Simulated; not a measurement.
# Si6Sb2B6, a composed functional: a self-consistent calculation at fixed positions

Program: an electronic-structure code (development build), plane waves with its own PAW datasets. The cell is a known structure type with other elements put in, then strained and with its atoms displaced. It was generated, and needn't be a real material.

## Input

Lengths are in Å, energies in eV and positions fractional. Keys for the starting density, mixing and convergence are left out.

```yaml
crystal:
  lattice:
    - [-0.053638, 3.376593, 0.061214]
    - [5.858779, -1.779632, -0.076658]
    - [-0.821319, 1.537754, -9.302271]
  atoms:
    - { symbol: Si, position: [0.110235, 0.801095, 0.566356] }
    - { symbol: Si, position: [0.854205, 0.192899, 0.435611] }
    - { symbol: Si, position: [0.329911, 0.892769, 0.205267] }
    - { symbol: Si, position: [0.660762, 0.115622, 0.79555] }
    - { symbol: Si, position: [0.889759, 0.645642, 0.890485] }
    - { symbol: Si, position: [0.11366, 0.348602, 0.095346] }
    - { symbol: Sb, position: [0.342305, 0.425579, 0.683093] }
    - { symbol: Sb, position: [0.614495, 0.547373, 0.31695] }
    - { symbol: B, position: [0.299767, 0.035706, 0.415579] }
    - { symbol: B, position: [0.693581, 0.974438, 0.587276] }
    - { symbol: B, position: [0.319682, 0.672926, 0.008477] }
    - { symbol: B, position: [0.671841, 0.324018, 0.981915] }
    - { symbol: B, position: [0.952581, 0.064295, 0.194947] }
    - { symbol: B, position: [0.039693, 0.927876, 0.807024] }
kpoints:
  mp_grid: { grid: [6, 3, 2], shift: [0.5, 0.0, 0.0] }
magnetization:
  spin_polarized: false
scf:
  occupations: { method: methfessel_paxton, width: 0.0459 }
  lower_state_search: "off"
hamiltonian:
  pseudopotentials: { kind: paw }
  xc: { exchange: { rpbe: 0.4, b88: 0.6 }, correlation: pbe }
basis:
  ecutwfc: 420
```

## Result

- Free energy: -17760.5156 eV per cell, -1268.6083 eV per atom (its zero depends on the PAW datasets)
- Energy extrapolated to zero smearing: -17760.5156 eV per cell
- Valence electrons: 72
- k-points at the start of the run: 18
- Spin: not polarised

Electrons near each atom are the smooth valence density's integral over a sphere (radii in Å: Si 1.40, Sb 1.40, B 1.15). The spheres may overlap, only waves up to 11 Å⁻¹ are summed, and the values aren't ionic charges.

| Atom | Electrons |
|---|---|
| Si 1 | 3.84 |
| Si 2 | 4.04 |
| Si 3 | 3.91 |
| Si 4 | 4.00 |
| Si 5 | 4.10 |
| Si 6 | 4.01 |
| Sb 7 | 13.13 |
| Sb 8 | 13.06 |
| B 9 | 3.18 |
| B 10 | 3.16 |
| B 11 | 2.93 |
| B 12 | 3.03 |
| B 13 | 3.05 |
| B 14 | 3.04 |

Long-wave Fourier components of the smooth valence density, as its integral over the cell times exp(-iG·r), in electrons:

| h k l | d, Å | Re | Im |
|---|---|---|---|
| 0 0 1 | 9.334 | -7.58 | 0.49 |
| 0 1 0 | 5.812 | -13.4 | -2.21 |
| 0 1 -1 | 5.116 | -3.30 | 0.36 |
| 0 1 1 | 4.770 | 6.81 | 1.07 |
| 0 0 2 | 4.667 | -11.9 | 0.38 |
| 0 1 -2 | 3.786 | 12.9 | 1.47 |
| 0 1 2 | 3.508 | 3.45 | 0.08 |
| 1 -1 0 | 3.228 | 13.3 | 0.53 |
| 1 -1 1 | 3.215 | -12.5 | -0.81 |
| 1 0 0 | 3.194 | -9.08 | -1.48 |
| 1 0 1 | 3.135 | 14.4 | 2.18 |
| 0 0 3 | 3.111 | 14.2 | 0.20 |
| 1 0 -1 | 2.920 | -4.28 | -1.20 |
| 1 -1 -1 | 2.910 | -0.82 | 0.24 |

This state isn't known to be the ground state.
